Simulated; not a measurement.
# P2Cu2Th, PBEsol +U: a self-consistent calculation at fixed positions

Program: an electronic-structure code (development build), plane waves with its own PAW datasets. The cell is disordered. It was generated, and needn't be a real material.

## Input

Lengths are in Å, energies in eV and positions fractional. Keys for the starting density, mixing and convergence are left out.

```yaml
crystal:
  lattice:
    - [4.233127, -0.136389, 0.547618]
    - [0.168178, 4.676395, -0.249731]
    - [0.68017, -0.052303, 4.864051]
  atoms:
    - { symbol: P, position: [0.326869, 0.215342, 0.13362] }
    - { symbol: P, position: [0.172486, 0.671099, 0.113703] }
    - { symbol: Cu, position: [0.9253, 0.365297, 0.560397] }
    - { symbol: Cu, position: [0.872124, 0.036773, 0.965974] }
    - { symbol: Th, position: [0.490656, 0.859899, 0.536233] }
kpoints:
  mp_grid: { grid: [5, 4, 4], shift: [0.5, 0.0, 0.0] }
magnetization:
  spin_polarized: false
scf:
  occupations: { method: fermi_dirac }
  lower_state_search: "off"
hamiltonian:
  pseudopotentials: { kind: paw }
  xc: pbesol
  hubbard:
    projectors: all-electron-ortho-atomic
    sites: [{ species: Cu, l: d, u_eff: 1.48 }]
basis:
  ecutwfc: 420
```

## Result

- Free energy: -27714.1056 eV per cell, -5542.8211 eV per atom (its zero depends on the PAW datasets)
- Energy extrapolated to zero smearing: -27714.0620 eV per cell
- Valence electrons: 60
- k-points at the start of the run: 42
- Spin: not polarised

Electrons near each atom are the smooth valence density's integral over a sphere (radii in Å: P 1.39, Cu 1.40, Th 1.40). The spheres may overlap, only waves up to 11 Å⁻¹ are summed, and the values aren't ionic charges.

| Atom | Electrons |
|---|---|
| P 1 | 4.70 |
| P 2 | 4.68 |
| Cu 3 | 18.52 |
| Cu 4 | 18.76 |
| Th 5 | 8.55 |

Eigenvalues of the Hubbard occupation matrices (for one spin):

- Cu 3 3d: 0.96 0.97 0.97 0.98 0.99
- Cu 4 3d: 0.96 0.96 0.97 0.98 0.99

Long-wave Fourier components of the smooth valence density, as its integral over the cell times exp(-iG·r), in electrons:

| h k l | d, Å | Re | Im |
|---|---|---|---|
| 0 0 1 | 4.728 | -1.56 | 6.87 |
| 0 1 0 | 4.678 | 9.01 | -11.2 |
| 1 0 0 | 4.118 | 19.7 | 13.6 |
| 1 0 1 | 3.616 | -5.19 | 8.09 |
| 0 1 -1 | 3.429 | 16.7 | 3.30 |
| 0 1 1 | 3.230 | 24.2 | 4.23 |
| 1 1 0 | 3.111 | 5.57 | -7.57 |
| 1 -1 0 | 3.071 | -9.40 | 19.7 |
| 1 -1 1 | 2.910 | 15.6 | 0.23 |
| 1 1 1 | 2.814 | 21.6 | 25.3 |
| 1 0 -1 | 2.764 | 7.21 | -3.71 |
| 1 1 -1 | 2.426 | 10.5 | 19.9 |
| 0 0 2 | 2.364 | 22.7 | -5.84 |
| 0 2 0 | 2.339 | 8.14 | 7.83 |

This state isn't known to be the ground state.
